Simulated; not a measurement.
# MgO, PBE0: a self-consistent calculation at fixed positions

Program: an electronic-structure code (development build), plane waves with its own PAW datasets. The cell matches entry 9006754 of the Crystallography Open Database, at 1.044 times its volume per atom.

## Input

Lengths are in Å, energies in eV and positions fractional. Keys for the starting density, mixing and convergence are left out.

```yaml
crystal:
  lattice:
    - [0.0, 2.15503716, 2.15503716]
    - [2.15503716, 0.0, 2.15503716]
    - [2.15503716, 2.15503716, 0.0]
  atoms:
    - { symbol: Mg, position: [0.0, 0.0, 0.0] }
    - { symbol: O, position: [0.5, 0.5, 0.5] }
kpoints:
  mp_grid: { grid: [3, 3, 3], shift: [0, 0, 0] }
magnetization:
  spin_polarized: true
scf:
  occupations: { method: fermi_dirac }
hamiltonian:
  pseudopotentials: { kind: paw }
  xc: pbe0
basis:
  ecutwfc: 420
```

## Result

The hybrid ran on the mesh above. Its free energy and density were then corrected to a 7×7×7 mesh, by adding the change that a PBE run showed between the two meshes.

- Free energy: -2494.5606 eV per cell, -1247.2803 eV per atom (its zero depends on the PAW datasets)
- Valence electrons: 16
- k-points at the start of the run: 4
- Spin: collinear, with every site's spin moment under 0.01 μB

Electrons near each atom are the smooth valence density's integral over a sphere (radii in Å: Mg 1.40, O 0.95). The spheres may overlap, only waves up to 11 Å⁻¹ are summed, and the values aren't ionic charges.

| Atom | Electrons |
|---|---|
| Mg 1 | 9.48 |
| O 2 | 5.79 |

Long-wave Fourier components of the smooth valence density, as its integral over the cell times exp(-iG·r), in electrons:

| h k l | d, Å | Re | Im |
|---|---|---|---|
| 0 0 1 | 2.488 | 2.56 | 0.00 |
| 0 1 0 | 2.488 | 2.56 | 0.00 |
| 1 0 0 | 2.488 | 2.56 | 0.00 |
| 1 1 1 | 2.488 | 2.56 | 0.00 |
| 0 1 1 | 2.155 | 9.43 | 0.00 |
| 1 0 1 | 2.155 | 9.43 | 0.00 |
| 1 1 0 | 2.155 | 9.43 | 0.00 |
| 1 2 1 | 1.524 | 6.47 | 0.00 |
| 2 1 1 | 1.524 | 6.47 | 0.00 |
| 0 1 -1 | 1.524 | 6.47 | 0.00 |
| 1 0 -1 | 1.524 | 6.47 | 0.00 |
| 1 1 2 | 1.524 | 6.47 | 0.00 |
| 1 -1 0 | 1.524 | 6.47 | 0.00 |
| 0 1 2 | 1.300 | 2.67 | 0.00 |

This state isn't known to be the ground state.
